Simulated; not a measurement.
# CoCl, HSE06: a self-consistent calculation at fixed positions

Program: an electronic-structure code (development build), plane waves with its own PAW datasets. The cell is a known structure type with other elements put in, at an estimated volume. It was generated, and needn't be a real material.

## Input

Lengths are in Å, energies in eV and positions fractional. Keys for the starting density, mixing and convergence are left out.

```yaml
crystal:
  lattice:
    - [0.0, 2.71515064, 2.71515064]
    - [2.71515064, 0.0, 2.71515064]
    - [2.71515064, 2.71515064, 0.0]
  atoms:
    - { symbol: Co, position: [0.0, 0.0, 0.0], spin: 3.0 }
    - { symbol: Cl, position: [0.5, 0.5, 0.5], spin: 0.0 }
kpoints:
  mp_grid: { grid: [4, 4, 4], shift: [0, 0, 0] }
magnetization:
  spin_polarized: true
scf:
  occupations: { method: fermi_dirac }
hamiltonian:
  pseudopotentials: { kind: paw }
  xc: hse06
basis:
  ecutwfc: 420
```

## Result

The hybrid ran on the mesh above. Its free energy and density were then corrected to a 6×6×6 mesh, by adding the change that a PBE run showed between the two meshes.

- Free energy: -6205.2381 eV per cell, -3102.6190 eV per atom (its zero depends on the PAW datasets)
- Valence electrons: 24
- k-points at the start of the run: 8
- Spin: collinear
- Total spin moment of the cell: about 2.0 μB

Electrons near each atom are the smooth valence density's integral over a sphere (radii in Å: Co 1.39, Cl 1.28). The spheres may overlap, only waves up to 11 Å⁻¹ are summed, and the values aren't ionic charges. The spin moments are the program's own, from other spheres that don't overlap.

| Atom | Electrons | Spin moment, μB |
|---|---|---|
| Co 1 | 15.91 | 1.94 |
| Cl 2 | 6.20 | 0.04 |

Long-wave Fourier components of the smooth valence density, as its integral over the cell times exp(-iG·r), in electrons:

| h k l | d, Å | Re | Im |
|---|---|---|---|
| 0 0 1 | 3.135 | 9.18 | 0.00 |
| 0 1 0 | 3.135 | 9.18 | 0.00 |
| 1 0 0 | 3.135 | 9.18 | 0.00 |
| 1 1 1 | 3.135 | 9.18 | 0.00 |
| 0 1 1 | 2.715 | 15.0 | 0.00 |
| 1 0 1 | 2.715 | 15.0 | 0.00 |
| 1 1 0 | 2.715 | 15.0 | 0.00 |
| 0 1 -1 | 1.920 | 10.6 | 0.00 |
| 1 0 -1 | 1.920 | 10.6 | 0.00 |
| 1 1 2 | 1.920 | 10.6 | 0.00 |
| 1 2 1 | 1.920 | 10.6 | 0.00 |
| 1 -1 0 | 1.920 | 10.6 | 0.00 |
| 2 1 1 | 1.920 | 10.6 | 0.00 |
| 0 1 2 | 1.637 | 7.57 | 0.00 |

This state isn't known to be the ground state.
